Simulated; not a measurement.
# HgTlCa6H4, r2SCAN: a self-consistent calculation at fixed positions

Program: an electronic-structure code (development build), plane waves with its own PAW datasets. The cell is a crystal's, with a point defect. It was generated, and needn't be a real material.

## Input

Lengths are in Å, energies in eV and positions fractional. Keys for the starting density, mixing and convergence are left out.

```yaml
crystal:
  lattice:
    - [4.527639, 5.527083, -0.253394]
    - [4.340731, -5.381451, 0.013983]
    - [0.140777, 0.122501, -5.505642]
  atoms:
    - { symbol: Hg, position: [0.711897, 0.323337, 0.732398] }
    - { symbol: Tl, position: [0.32407, 0.713462, 0.258335] }
    - { symbol: Ca, position: [0.097439, 0.894266, 0.748048] }
    - { symbol: Ca, position: [0.884214, 0.129451, 0.250058] }
    - { symbol: Ca, position: [0.592552, 0.813737, 0.737052] }
    - { symbol: Ca, position: [0.432526, 0.188809, 0.256106] }
    - { symbol: Ca, position: [0.834128, 0.594642, 0.234853] }
    - { symbol: Ca, position: [0.18787, 0.412882, 0.728602] }
    - { symbol: H, position: [0.150986, 0.143045, 0.995804] }
    - { symbol: H, position: [0.852912, 0.848296, 0.512722] }
    - { symbol: H, position: [0.844698, 0.82308, 0.016977] }
    - { symbol: H, position: [0.158952, 0.161011, 0.522022] }
kpoints:
  mp_grid: { grid: [3, 3, 4], shift: [0.5, 0.0, 0.5] }
magnetization:
  spin_polarized: false
scf:
  occupations: { method: fermi_dirac }
  lower_state_search: "off"
hamiltonian:
  pseudopotentials: { kind: paw }
  xc: r2scan
basis:
  ecutwfc: 500
```

## Result

- Free energy: -36285.8819 eV per cell, -3023.8235 eV per atom (its zero depends on the PAW datasets)
- Energy extrapolated to zero smearing: -36285.7773 eV per cell
- Valence electrons: 97
- k-points at the start of the run: 18
- Spin: not polarised

Electrons near each atom are the smooth valence density's integral over a sphere (radii in Å: Hg 1.40, Tl 1.40, Ca 1.40, H 0.66). The spheres may overlap, only waves up to 11 Å⁻¹ are summed, and the values aren't ionic charges.

| Atom | Electrons |
|---|---|
| Hg 1 | 18.60 |
| Tl 2 | 11.36 |
| Ca 3 | 8.47 |
| Ca 4 | 8.41 |
| Ca 5 | 8.39 |
| Ca 6 | 8.37 |
| Ca 7 | 8.46 |
| Ca 8 | 8.42 |
| H 9 | 0.68 |
| H 10 | 0.69 |
| H 11 | 0.70 |
| H 12 | 0.70 |

Long-wave Fourier components of the smooth valence density, as its integral over the cell times exp(-iG·r), in electrons:

| h k l | d, Å | Re | Im |
|---|---|---|---|
| 1 0 0 | 6.982 | -1.18 | 8.88 |
| 0 1 0 | 6.768 | -3.80 | -5.69 |
| 0 0 1 | 5.495 | -3.82 | 6.55 |
| 1 -1 0 | 5.448 | -11.5 | -4.38 |
| 1 0 1 | 4.472 | -7.68 | 0.97 |
| 1 1 0 | 4.428 | 14.5 | -3.94 |
| 0 1 1 | 4.289 | 9.06 | -2.27 |
| 0 1 -1 | 4.243 | -7.57 | 5.75 |
| 1 0 -1 | 4.179 | 9.98 | -0.68 |
| 1 -1 1 | 3.960 | 3.29 | -2.29 |
| 1 -1 -1 | 3.784 | -0.42 | 0.16 |
| 1 1 1 | 3.538 | 0.59 | 5.38 |
| 2 0 0 | 3.491 | -16.5 | 0.31 |
| 2 -1 0 | 3.398 | 19.1 | -6.59 |

This state isn't known to be the ground state.
